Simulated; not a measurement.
# Au4S2, LDA: a self-consistent calculation at fixed positions

Program: an electronic-structure code (development build), plane waves with its own PAW datasets. The cell is a crystal's, with a point defect. It was generated, and needn't be a real material.

## Input

Lengths are in Å, energies in eV and positions fractional. Keys for the starting density, mixing and convergence are left out.

```yaml
crystal:
  lattice:
    - [5.031945, -0.053919, 0.08249]
    - [-0.053919, 5.140762, -0.144584]
    - [0.08249, -0.144584, 5.110889]
  atoms:
    - { symbol: Au, position: [0.002218, 0.973708, 0.97599] }
    - { symbol: S, position: [0.503287, 0.500709, 0.488679] }
    - { symbol: S, position: [0.245483, 0.230268, 0.245902] }
    - { symbol: Au, position: [0.247621, 0.717314, 0.751274] }
    - { symbol: Au, position: [0.723945, 0.773685, 0.222247] }
    - { symbol: Au, position: [0.742719, 0.258301, 0.740243] }
kpoints:
  mp_grid: { grid: [4, 4, 4], shift: [0.5, 0.0, 0.5] }
magnetization:
  spin_polarized: false
scf:
  occupations: { method: fermi_dirac }
  lower_state_search: "off"
hamiltonian:
  pseudopotentials: { kind: paw }
  xc: lda
basis:
  ecutwfc: 420
```

## Result

- Free energy: -53190.9839 eV per cell, -8865.1640 eV per atom (its zero depends on the PAW datasets)
- Energy extrapolated to zero smearing: -53190.9797 eV per cell
- Valence electrons: 88
- k-points at the start of the run: 32
- Spin: not polarised

Electrons near each atom are the smooth valence density's integral over a sphere (radii in Å: Au 1.40, S 1.32). The spheres may overlap, only waves up to 11 Å⁻¹ are summed, and the values aren't ionic charges.

| Atom | Electrons |
|---|---|
| Au 1 | 19.09 |
| S 2 | 5.94 |
| S 3 | 5.33 |
| Au 4 | 18.57 |
| Au 5 | 18.32 |
| Au 6 | 17.98 |

Long-wave Fourier components of the smooth valence density, as the integral over the cell of the density times exp(-iG·r), in electrons:

| h k l | d, Å | Re | Im |
|---|---|---|---|
| 0 1 0 | 5.134 | 10.0 | 13.5 |
| 0 0 1 | 5.103 | 13.2 | 13.6 |
| 1 0 0 | 5.029 | 8.43 | 11.0 |
| 0 1 -1 | 3.725 | 7.08 | 9.08 |
| 1 0 1 | 3.640 | 25.9 | 4.91 |
| 1 -1 0 | 3.629 | 5.89 | 2.60 |
| 1 1 0 | 3.558 | 25.9 | 4.03 |
| 1 0 -1 | 3.527 | 6.04 | -2.76 |
| 0 1 1 | 3.522 | 25.8 | 1.67 |
| 1 -1 1 | 3.048 | 14.1 | -36.9 |
| 1 1 -1 | 2.941 | 9.25 | -36.2 |
| 1 1 1 | 2.896 | 2.69 | 39.3 |
| 1 -1 -1 | 2.874 | 8.69 | 32.4 |
| 0 2 0 | 2.567 | -19.2 | 2.78 |

This state isn't known to be the ground state.
